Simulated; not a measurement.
# O8B4Br2La2, r2SCAN: a self-consistent calculation at fixed positions

Program: an electronic-structure code (development build), plane waves with its own PAW datasets. The cell is a known structure type with other elements put in, at an estimated volume. It was generated, and needn't be a real material.

## Input

Lengths are in Å, energies in eV and positions fractional. Keys for the starting density, mixing and convergence are left out.

```yaml
crystal:
  lattice:
    - [4.344969, 0.0, 0.0]
    - [2.086923, 6.464721, 0.0]
    - [0.111784, 1.180832, 8.321551]
  atoms:
    - { symbol: O, position: [0.5232, 0.6249, 0.1813] }
    - { symbol: O, position: [0.4768, 0.3751, 0.8187] }
    - { symbol: B, position: [0.4369, 0.4376, 0.1923] }
    - { symbol: B, position: [0.5631, 0.5624, 0.8077] }
    - { symbol: O, position: [0.6348, 0.2359, 0.2072] }
    - { symbol: O, position: [0.3652, 0.7641, 0.7928] }
    - { symbol: B, position: [0.8375, 0.6491, 0.1466] }
    - { symbol: B, position: [0.1625, 0.3509, 0.8534] }
    - { symbol: O, position: [0.1009, 0.464, 0.1761] }
    - { symbol: O, position: [0.8991, 0.536, 0.8239] }
    - { symbol: O, position: [0.8383, 0.8465, 0.081] }
    - { symbol: O, position: [0.1617, 0.1535, 0.919] }
    - { symbol: Br, position: [0.853, 0.79676, 0.45737] }
    - { symbol: Br, position: [0.147, 0.20324, 0.54263] }
    - { symbol: La, position: [0.21524, 0.03111, 0.22261] }
    - { symbol: La, position: [0.78476, 0.96889, 0.77739] }
kpoints:
  mp_grid: { grid: [4, 3, 2], shift: [0.0, 0.5, 0.0] }
magnetization:
  spin_polarized: false
scf:
  occupations: { method: fermi_dirac, width: 0.0752 }
  lower_state_search: "off"
hamiltonian:
  pseudopotentials: { kind: paw }
  xc: r2scan
basis:
  ecutwfc: 500
```

## Result

- Free energy: -23314.6391 eV per cell, -1457.1649 eV per atom (its zero depends on the PAW datasets)
- Energy extrapolated to zero smearing: -23314.6391 eV per cell
- Valence electrons: 96
- k-points at the start of the run: 14
- Spin: not polarised

Electrons near each atom are the smooth valence density's integral over a sphere (radii in Å: O 0.95, B 1.15, Br 1.40, La 1.40). The spheres may overlap, only waves up to 11 Å⁻¹ are summed, and the values aren't ionic charges.

| Atom | Electrons |
|---|---|
| O 1 | 5.99 |
| O 2 | 5.99 |
| B 3 | 4.95 |
| B 4 | 4.95 |
| O 5 | 5.88 |
| O 6 | 5.88 |
| B 7 | 4.85 |
| B 8 | 4.85 |
| O 9 | 6.02 |
| O 10 | 6.02 |
| O 11 | 5.86 |
| O 12 | 5.86 |
| Br 13 | 6.17 |
| Br 14 | 6.17 |
| La 15 | 8.01 |
| La 16 | 8.01 |

Long-wave Fourier components of the smooth valence density, as its integral over the cell times exp(-iG·r), in electrons:

| h k l | d, Å | Re | Im |
|---|---|---|---|
| 0 0 1 | 8.322 | 19.3 | 0.00 |
| 0 1 0 | 6.401 | 1.14 | 0.00 |
| 0 1 1 | 5.457 | -6.03 | 0.00 |
| 0 1 -1 | 4.761 | -4.86 | 0.00 |
| 0 0 2 | 4.161 | -23.6 | 0.00 |
| 1 0 0 | 4.133 | 3.33 | 0.00 |
| 1 1 0 | 4.095 | -6.14 | 0.00 |
| 1 1 1 | 3.764 | 1.08 | 0.00 |
| 1 0 -1 | 3.748 | -1.91 | 0.00 |
| 0 1 2 | 3.737 | 9.90 | 0.00 |
| 1 0 1 | 3.657 | -1.80 | 0.00 |
| 1 1 -1 | 3.591 | -0.90 | 0.00 |
| 0 1 -2 | 3.284 | 4.84 | 0.00 |
| 0 2 0 | 3.200 | -0.61 | 0.00 |

This state isn't known to be the ground state.
